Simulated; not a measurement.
# MoK2Cl6, a composed functional: a self-consistent calculation at fixed positions

Program: an electronic-structure code (development build), plane waves with its own PAW datasets. The cell is a known structure type with other elements put in, at an estimated volume. It was generated, and needn't be a real material.

## Input

Lengths are in Å, energies in eV and positions fractional. Keys for the starting density, mixing and convergence are left out.

```yaml
crystal:
  lattice:
    - [0.0, 4.905364, 4.905364]
    - [4.905364, 0.0, 4.905364]
    - [4.905364, 4.905364, 0.0]
  atoms:
    - { symbol: Mo, position: [0.0, 0.0, 0.0] }
    - { symbol: K, position: [0.25, 0.25, 0.25] }
    - { symbol: K, position: [0.75, 0.75, 0.75] }
    - { symbol: Cl, position: [0.77, 0.23, 0.23] }
    - { symbol: Cl, position: [0.23, 0.77, 0.23] }
    - { symbol: Cl, position: [0.23, 0.77, 0.77] }
    - { symbol: Cl, position: [0.77, 0.23, 0.77] }
    - { symbol: Cl, position: [0.23, 0.23, 0.77] }
    - { symbol: Cl, position: [0.77, 0.77, 0.23] }
kpoints:
  mp_grid: { grid: [3, 3, 3], shift: [0.0, 0.0, 0.0] }
magnetization:
  spin_polarized: false
scf:
  occupations: { method: fermi_dirac, width: 0.126 }
  lower_state_search: "off"
hamiltonian:
  pseudopotentials: { kind: paw }
  xc:
    exchange: { pbe: { weight: 1.0, kappa: 0.456, mu: 0.1342 } }
    correlation: pbe
basis:
  ecutwfc: 420
```

## Result

- Free energy: -14281.5485 eV per cell, -1586.8387 eV per atom (its zero depends on the PAW datasets)
- Energy extrapolated to zero smearing: -14281.3617 eV per cell
- Valence electrons: 74
- k-points at the start of the run: 4
- Spin: not polarised

Electrons near each atom are the smooth valence density's integral over a sphere (radii in Å: Mo 1.40, K 1.40, Cl 1.28). The spheres may overlap, only waves up to 11 Å⁻¹ are summed, and the values aren't ionic charges.

| Atom | Electrons |
|---|---|
| Mo 1 | 13.22 |
| K 2 | 7.78 |
| K 3 | 7.78 |
| Cl 4 | 6.29 |
| Cl 5 | 6.29 |
| Cl 6 | 6.29 |
| Cl 7 | 6.29 |
| Cl 8 | 6.29 |
| Cl 9 | 6.29 |

Long-wave Fourier components of the smooth valence density, as its integral over the cell times exp(-iG·r), in electrons:

| h k l | d, Å | Re | Im |
|---|---|---|---|
| 0 0 1 | 5.664 | 15.8 | 0.00 |
| 0 1 0 | 5.664 | 15.8 | 0.00 |
| 1 0 0 | 5.664 | 15.8 | 0.00 |
| 1 1 1 | 5.664 | 15.8 | 0.00 |
| 0 1 1 | 4.905 | 8.30 | 0.00 |
| 1 0 1 | 4.905 | 8.30 | 0.00 |
| 1 1 0 | 4.905 | 8.30 | 0.00 |
| 1 2 1 | 3.469 | 12.1 | 0.00 |
| 2 1 1 | 3.469 | 12.1 | 0.00 |
| 0 1 -1 | 3.469 | 12.1 | 0.00 |
| 1 0 -1 | 3.469 | 12.1 | 0.00 |
| 1 1 2 | 3.469 | 12.1 | 0.00 |
| 1 -1 0 | 3.469 | 12.1 | 0.00 |
| 0 1 2 | 2.958 | 6.69 | 0.00 |

This state isn't known to be the ground state.
